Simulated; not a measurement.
# LaAg4In8, r2SCAN: a self-consistent calculation at fixed positions

Program: an electronic-structure code (development build), plane waves with its own PAW datasets. The cell is a known structure type with other elements put in, at an estimated volume. It was generated, and needn't be a real material.

## Input

Lengths are in Å, energies in eV and positions fractional. Keys for the starting density, mixing and convergence are left out.

```yaml
crystal:
  lattice:
    - [0.0, 0.0, 5.834635]
    - [4.969619, -4.969619, 2.917317]
    - [4.969619, 4.969619, -2.917317]
  atoms:
    - { symbol: La, position: [0.0, 0.0, 0.0] }
    - { symbol: Ag, position: [0.5, 0.0, 0.5] }
    - { symbol: Ag, position: [0.5, 0.5, 0.0] }
    - { symbol: Ag, position: [0.0, 0.0, 0.5] }
    - { symbol: Ag, position: [0.0, 0.5, 0.0] }
    - { symbol: In, position: [0.0, 0.34717, 0.34717] }
    - { symbol: In, position: [0.34717, 0.65283, 0.34717] }
    - { symbol: In, position: [0.0, 0.65283, 0.65283] }
    - { symbol: In, position: [0.65283, 0.34717, 0.65283] }
    - { symbol: In, position: [0.5, 0.78803, 0.78803] }
    - { symbol: In, position: [0.28803, 0.21197, 0.78803] }
    - { symbol: In, position: [0.5, 0.21197, 0.21197] }
    - { symbol: In, position: [0.71197, 0.78803, 0.21197] }
kpoints:
  mp_grid: { grid: [4, 3, 3], shift: [0.0, 0.5, 0.5] }
magnetization:
  spin_polarized: false
scf:
  occupations: { method: fermi_dirac, width: 0.0397 }
  lower_state_search: "off"
hamiltonian:
  pseudopotentials: { kind: paw }
  xc: r2scan
basis:
  ecutwfc: 500
```

## Result

- Free energy: -81577.6228 eV per cell, -6275.2018 eV per atom (its zero depends on the PAW datasets)
- Energy extrapolated to zero smearing: -81577.6135 eV per cell
- Valence electrons: 191
- k-points at the start of the run: 14
- Spin: not polarised

Electrons near each atom are the smooth valence density's integral over a sphere (radii in Å: La 1.40, Ag 1.40, In 1.40). The spheres may overlap, only waves up to 11 Å⁻¹ are summed, and the values aren't ionic charges.

| Atom | Electrons |
|---|---|
| La 1 | 8.14 |
| Ag 2 | 18.13 |
| Ag 3 | 18.13 |
| Ag 4 | 18.13 |
| Ag 5 | 18.13 |
| In 6 | 11.44 |
| In 7 | 11.44 |
| In 8 | 11.44 |
| In 9 | 11.44 |
| In 10 | 11.52 |
| In 11 | 11.52 |
| In 12 | 11.52 |
| In 13 | 11.52 |

Long-wave Fourier components of the smooth valence density, as its integral over the cell times exp(-iG·r), in electrons:

| h k l | d, Å | Re | Im |
|---|---|---|---|
| 0 1 0 | 7.028 | -6.73 | 0.00 |
| 0 0 1 | 7.028 | -6.73 | 0.00 |
| 1 0 -1 | 5.032 | -9.63 | 0.00 |
| 1 1 -1 | 5.032 | -9.62 | 0.00 |
| 1 0 0 | 5.032 | -9.63 | 0.00 |
| 1 1 0 | 5.032 | -9.63 | 0.00 |
| 0 1 1 | 4.970 | -41.6 | 0.00 |
| 0 1 -1 | 4.970 | -41.6 | 0.00 |
| 1 1 -2 | 3.536 | 0.43 | 0.00 |
| 1 2 0 | 3.536 | 0.41 | 0.00 |
| 1 2 -1 | 3.536 | 0.43 | 0.00 |
| 1 -1 0 | 3.536 | 0.42 | 0.00 |
| 1 -1 -1 | 3.536 | 0.41 | 0.00 |
| 1 0 1 | 3.536 | 0.42 | 0.00 |

This state isn't known to be the ground state.
